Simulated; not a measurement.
# Sc2Al2O2C3, PBE: a self-consistent calculation at fixed positions

Program: an electronic-structure code (development build), plane waves with its own PAW datasets. The cell is a crystal's, with a point defect. It was generated, and needn't be a real material.

## Input

Lengths are in Å, energies in eV and positions fractional. Keys for the starting density, mixing and convergence are left out.

```yaml
crystal:
  lattice:
    - [1.663149, 2.870418, -0.005288]
    - [-1.688784, 2.885218, 0.007386]
    - [-0.030483, -1.914816, 10.323696]
  atoms:
    - { symbol: Sc, position: [0.000362, 0.998449, 0.993148] }
    - { symbol: Sc, position: [0.478615, 0.530635, 0.503746] }
    - { symbol: Al, position: [0.773959, 0.724186, 0.225885] }
    - { symbol: Al, position: [0.266477, 0.274681, 0.783796] }
    - { symbol: O, position: [0.229136, 0.199143, 0.594947] }
    - { symbol: O, position: [0.785074, 0.799991, 0.404187] }
    - { symbol: C, position: [0.595032, 0.638128, 0.849915] }
    - { symbol: C, position: [0.373095, 0.390354, 0.14887] }
    - { symbol: C, position: [0.063984, 0.108467, 0.340081] }
kpoints:
  mp_grid: { grid: [6, 6, 2], shift: [0.0, 0.0, 0.0] }
magnetization:
  spin_polarized: false
scf:
  occupations: { method: fermi_dirac }
hamiltonian:
  pseudopotentials: { kind: paw }
  xc: pbe
basis:
  ecutwfc: 420
```

## Result

- Free energy: -7234.3554 eV per cell, -803.8173 eV per atom (its zero depends on the PAW datasets)
- Energy extrapolated to zero smearing: -7234.3049 eV per cell
- Valence electrons: 52
- k-points at the start of the run: 40
- Spin: not polarised

Electrons near each atom are the smooth valence density's integral over a sphere (radii in Å: Sc 1.40, Al 1.40, O 0.95, C 1.06). The spheres may overlap, only waves up to 11 Å⁻¹ are summed, and the values aren't ionic charges.

| Atom | Electrons |
|---|---|
| Sc 1 | 9.67 |
| Sc 2 | 10.01 |
| Al 3 | 3.21 |
| Al 4 | 2.84 |
| O 5 | 5.76 |
| O 6 | 5.74 |
| C 7 | 3.88 |
| C 8 | 3.76 |
| C 9 | 3.52 |

Long-wave Fourier components of the smooth valence density, as its integral over the cell times exp(-iG·r), in electrons:

| h k l | d, Å | Re | Im |
|---|---|---|---|
| 0 0 1 | 10.324 | -6.17 | -2.58 |
| 0 0 2 | 5.162 | 14.8 | 3.51 |
| 0 0 3 | 3.441 | -1.61 | 1.24 |
| 0 1 0 | 2.897 | 1.06 | 0.10 |
| 1 0 0 | 2.871 | 0.03 | -2.23 |
| 1 1 -1 | 2.865 | 1.56 | 1.79 |
| 0 1 -1 | 2.854 | 5.29 | 1.01 |
| 1 0 -1 | 2.840 | 5.15 | 3.43 |
| 1 1 0 | 2.830 | 5.15 | -1.93 |
| 0 1 1 | 2.728 | 8.08 | -1.13 |
| 1 0 1 | 2.698 | 9.57 | -0.93 |
| 1 1 -2 | 2.697 | 6.66 | -0.82 |
| 0 1 -2 | 2.625 | 9.98 | -0.85 |
| 1 0 -2 | 2.622 | 9.84 | -2.84 |

This state isn't known to be the ground state.
